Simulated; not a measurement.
# Cu4SnV, a composed functional: a self-consistent calculation at fixed positions

Program: an electronic-structure code (development build), plane waves with its own PAW datasets. The cell is a known structure type with other elements put in, at an estimated volume. It was generated, and needn't be a real material.

## Input

Lengths are in Å, energies in eV and positions fractional. Keys for the starting density, mixing and convergence are left out.

```yaml
crystal:
  lattice:
    - [0.0, 3.510512, 3.510512]
    - [3.510512, 0.0, 3.510512]
    - [3.510512, 3.510512, 0.0]
  atoms:
    - { symbol: Cu, position: [0.6254, 0.6254, 0.6254] }
    - { symbol: Cu, position: [0.1238, 0.6254, 0.6254] }
    - { symbol: Cu, position: [0.6254, 0.6254, 0.1238] }
    - { symbol: Cu, position: [0.6254, 0.1238, 0.6254] }
    - { symbol: Sn, position: [0.0, 0.0, 0.0] }
    - { symbol: V, position: [0.25, 0.25, 0.25] }
kpoints:
  mp_grid: { grid: [5, 5, 5], shift: [0.0, 0.0, 0.0] }
magnetization:
  spin_polarized: false
scf:
  occupations: { method: fermi_dirac }
  lower_state_search: "off"
hamiltonian:
  pseudopotentials: { kind: paw }
  xc:
    exchange: { pbe: { weight: 1.0, kappa: 0.797, mu: 0.2053 } }
    correlation: { pbe: { weight: 1.0, beta: 0.0651 } }
basis:
  ecutwfc: 420
```

## Result

- Free energy: -35397.8216 eV per cell, -5899.6369 eV per atom (its zero depends on the PAW datasets)
- Energy extrapolated to zero smearing: -35397.6813 eV per cell
- Valence electrons: 103
- k-points at the start of the run: 10
- Spin: not polarised

Electrons near each atom are the smooth valence density's integral over a sphere (radii in Å: Cu 1.40, Sn 1.40, V 1.40). The spheres may overlap, only waves up to 11 Å⁻¹ are summed, and the values aren't ionic charges.

| Atom | Electrons |
|---|---|
| Cu 1 | 18.82 |
| Cu 2 | 18.82 |
| Cu 3 | 18.82 |
| Cu 4 | 18.82 |
| Sn 5 | 12.10 |
| V 6 | 11.68 |

Long-wave Fourier components of the smooth valence density, as its integral over the cell times exp(-iG·r), in electrons:

| h k l | d, Å | Re | Im |
|---|---|---|---|
| 0 0 1 | 4.054 | -12.8 | 13.2 |
| 0 1 0 | 4.054 | -12.8 | 13.2 |
| 1 0 0 | 4.054 | -12.8 | 13.2 |
| 1 1 1 | 4.054 | -12.8 | -13.2 |
| 0 1 1 | 3.510 | -0.31 | 0.00 |
| 1 0 1 | 3.510 | -0.31 | 0.00 |
| 1 1 0 | 3.510 | -0.31 | 0.00 |
| 0 1 -1 | 2.482 | 13.9 | 0.00 |
| 1 0 -1 | 2.482 | 13.9 | 0.00 |
| 1 1 2 | 2.482 | 13.9 | 0.00 |
| 1 2 1 | 2.482 | 13.9 | 0.00 |
| 1 -1 0 | 2.482 | 13.9 | 0.00 |
| 2 1 1 | 2.482 | 13.9 | 0.00 |
| 0 1 2 | 2.117 | 22.4 | 22.8 |

This state isn't known to be the ground state.
